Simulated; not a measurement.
# In, PBE: a self-consistent calculation at fixed positions

Program: an electronic-structure code (development build), plane waves with its own PAW datasets. The cell is a known structure type with other elements put in, then strained and with its atoms displaced. It was generated, and needn't be a real material.

## Input

Lengths are in Å, energies in eV and positions fractional. Keys for the starting density, mixing and convergence are left out.

```yaml
crystal:
  lattice:
    - [0.044109, 2.247236, 2.303988]
    - [2.230683, 0.022081, 2.326017]
    - [2.203292, 2.241874, 0.049471]
  atoms:
    - { symbol: In, position: [0.993388, 0.990535, 0.02204] }
kpoints:
  mp_grid: { grid: [7, 7, 7], shift: [0.0, 0.5, 0.5] }
magnetization:
  spin_polarized: false
scf:
  occupations: { method: fermi_dirac }
  lower_state_search: "off"
hamiltonian:
  pseudopotentials: { kind: paw }
  xc: pbe
basis:
  ecutwfc: 420
```

## Result

- Free energy: -5597.6863 eV per cell, -5597.6863 eV per atom (its zero depends on the PAW datasets)
- Energy extrapolated to zero smearing: -5597.6775 eV per cell
- Valence electrons: 13
- k-points at the start of the run: 172
- Spin: not polarised

Electrons near each atom are the smooth valence density's integral over a sphere (radii in Å: In 1.40). The spheres may overlap, only waves up to 11 Å⁻¹ are summed, and the values aren't ionic charges.

| Atom | Electrons |
|---|---|
| In 1 | 11.51 |

Long-wave Fourier components of the smooth valence density, as its integral over the cell times exp(-iG·r), in electrons:

| h k l | d, Å | Re | Im |
|---|---|---|---|
| 1 1 1 | 2.629 | 6.64 | -0.25 |
| 0 1 0 | 2.595 | 6.53 | 0.39 |
| 1 0 0 | 2.561 | 6.44 | 0.27 |
| 0 0 1 | 2.554 | 6.37 | -0.89 |
| 1 1 0 | 2.289 | 5.63 | 0.57 |
| 1 0 1 | 2.233 | 5.45 | -0.53 |
| 0 1 1 | 2.194 | 5.34 | -0.42 |
| 1 2 1 | 1.610 | 3.28 | 0.07 |
| 2 1 1 | 1.608 | 3.28 | 0.01 |
| 0 1 -1 | 1.589 | 3.14 | 0.63 |
| 1 1 2 | 1.571 | 3.08 | -0.55 |
| 1 -1 0 | 1.560 | 3.09 | -0.06 |
| 1 0 -1 | 1.559 | 3.03 | 0.55 |
| 2 2 1 | 1.390 | 2.35 | 0.15 |

This state isn't known to be the ground state.
